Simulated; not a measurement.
# B2Co3Hf, r2SCAN: a self-consistent calculation at fixed positions

Program: an electronic-structure code (development build), plane waves with its own PAW datasets. The cell is a slab in vacuum. It was generated, and needn't be a real material.

## Input

Lengths are in Å, energies in eV and positions fractional. Keys for the starting density, mixing and convergence are left out.

```yaml
crystal:
  lattice:
    - [5.742787, 0.0, 0.0]
    - [-2.003742, -4.368508, 0.0]
    - [0.0, 0.0, 18.80852183]
  atoms:
    - { symbol: B, position: [0.763217, 0.400034, 0.45192281], spin: 0.0 }
    - { symbol: B, position: [0.50913, 0.764961, 0.49285952], spin: 0.0 }
    - { symbol: Co, position: [0.803699, 0.630142, 0.51779586], spin: 3.0 }
    - { symbol: Co, position: [0.804192, 0.098343, 0.54807719], spin: 3.0 }
    - { symbol: Co, position: [0.149294, 0.558442, 0.47378014], spin: 3.0 }
    - { symbol: Hf, position: [0.238746, 0.08683, 0.54704281], spin: 0.0 }
kpoints:
  mp_grid: { grid: [4, 4, 1], shift: [0.0, 0.5, 0.0] }
magnetization:
  spin_polarized: true
scf:
  occupations: { method: cold, width: 0.0229 }
hamiltonian:
  pseudopotentials: { kind: paw }
  xc: r2scan
efield:
  axis: 3
  dipole_correction: true
basis:
  ecutwfc: 500
```

## Result

- Free energy: -31431.8543 eV per cell, -5238.6424 eV per atom (its zero depends on the PAW datasets)
- Energy extrapolated to zero smearing: -31431.8543 eV per cell
- Valence electrons: 83
- k-points at the start of the run: 8
- Spin: collinear
- Total spin moment of the cell: about 3.0 μB

Electrons near each atom are the smooth valence density's integral over a sphere (radii in Å: B 1.15, Co 1.39, Hf 1.40). The spheres may overlap, only waves up to 11 Å⁻¹ are summed, and the values aren't ionic charges. The spin moments are the program's own, from other spheres that don't overlap.

| Atom | Electrons | Spin moment, μB |
|---|---|---|
| B 1 | 3.14 | -0.02 |
| B 2 | 2.67 | -0.09 |
| Co 3 | 17.43 | 0.60 |
| Co 4 | 16.64 | 1.57 |
| Co 5 | 16.82 | 1.44 |
| Hf 6 | 23.74 | -0.25 |

Long-wave Fourier components of the smooth valence density, as its integral over the cell times exp(-iG·r), in electrons:

| h k l | d, Å | Re | Im |
|---|---|---|---|
| 0 0 1 | 18.808 | -79.7 | 10.6 |
| 0 0 2 | 9.404 | 70.6 | -19.5 |
| 0 0 3 | 6.269 | -57.2 | 25.8 |
| 1 0 0 | 5.220 | 18.7 | -3.02 |
| 1 0 1 | 5.030 | -19.0 | 3.89 |
| 1 0 -1 | 5.030 | -17.2 | 1.63 |
| 0 0 4 | 4.702 | 41.7 | -28.8 |
| 1 0 2 | 4.564 | 18.4 | -4.05 |
| 1 0 -2 | 4.564 | 14.5 | 0.05 |
| 0 1 0 | 4.369 | 4.61 | -2.31 |
| 1 -1 0 | 4.363 | 1.22 | -7.56 |
| 0 1 1 | 4.255 | 1.36 | 11.6 |
| 0 1 -1 | 4.255 | -8.57 | -8.49 |
| 1 -1 1 | 4.250 | 2.00 | 12.7 |

This state isn't known to be the ground state.
